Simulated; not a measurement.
# NiCd2Cs2Br4, a composed functional: a self-consistent calculation at fixed positions

Program: an electronic-structure code (development build), plane waves with its own PAW datasets. The cell is a known structure type with other elements put in, at an estimated volume. It was generated, and needn't be a real material.

## Input

Lengths are in Å, energies in eV and positions fractional. Keys for the starting density, mixing and convergence are left out.

```yaml
crystal:
  lattice:
    - [-4.082757, 4.082757, 4.369237]
    - [4.082757, -4.082757, 4.369237]
    - [4.082757, 4.082757, -4.369237]
  atoms:
    - { symbol: Ni, position: [0.0, 0.0, 0.0] }
    - { symbol: Cd, position: [0.34815, 0.34815, 0.0] }
    - { symbol: Cd, position: [0.65185, 0.65185, 0.0] }
    - { symbol: Cs, position: [0.75, 0.25, 0.5] }
    - { symbol: Cs, position: [0.25, 0.75, 0.5] }
    - { symbol: Br, position: [0.20356, 0.20356, 0.40712] }
    - { symbol: Br, position: [0.20356, 0.79644, 0.0] }
    - { symbol: Br, position: [0.79644, 0.79644, 0.59288] }
    - { symbol: Br, position: [0.79644, 0.20356, 0.0] }
kpoints:
  mp_grid: { grid: [2, 2, 2], shift: [0, 0, 0] }
magnetization:
  spin_polarized: false
scf:
  occupations: { method: fermi_dirac }
hamiltonian:
  pseudopotentials: { kind: paw }
  xc: { preset: r2scan0, exx: 0.06 }
basis:
  ecutwfc: 500
```

## Result

The hybrid ran on the mesh above. Its free energy and density were then corrected to a 3×3×3 mesh, by adding the change that an r2SCAN run showed between the two meshes.

- Free energy: -44931.8225 eV per cell, -4992.4247 eV per atom (its zero depends on the PAW datasets)
- Valence electrons: 104
- k-points at the start of the run: 4
- Spin: not polarised

Electrons near each atom are the smooth valence density's integral over a sphere (radii in Å: Ni 1.38, Cd 1.40, Cs 1.40, Br 1.40). The spheres may overlap, only waves up to 11 Å⁻¹ are summed, and the values aren't ionic charges.

| Atom | Electrons |
|---|---|
| Ni 1 | 17.68 |
| Cd 2 | 18.66 |
| Cd 3 | 18.66 |
| Cs 4 | 6.68 |
| Cs 5 | 6.68 |
| Br 6 | 6.15 |
| Br 7 | 6.15 |
| Br 8 | 6.15 |
| Br 9 | 6.15 |

Long-wave Fourier components of the smooth valence density, as its integral over the cell times exp(-iG·r), in electrons:

| h k l | d, Å | Re | Im |
|---|---|---|---|
| 0 1 0 | 5.966 | 2.51 | 0.00 |
| 0 1 -1 | 5.966 | 2.51 | 0.00 |
| 1 0 0 | 5.966 | 2.51 | 0.00 |
| 1 0 -1 | 5.966 | 2.51 | 0.00 |
| 0 0 1 | 5.774 | 40.9 | 0.00 |
| 1 -1 0 | 5.774 | 40.9 | 0.00 |
| 1 1 -1 | 4.369 | 13.3 | 0.00 |
| 1 -1 1 | 4.083 | 41.7 | 0.00 |
| 1 -1 -1 | 4.083 | 41.7 | 0.00 |
| 0 2 -1 | 3.484 | 13.6 | 0.00 |
| 1 1 0 | 3.484 | 13.6 | 0.00 |
| 1 1 -2 | 3.484 | 13.6 | 0.00 |
| 2 0 -1 | 3.484 | 13.6 | 0.00 |
| 0 1 1 | 3.369 | -5.88 | 0.00 |

This state isn't known to be the ground state.
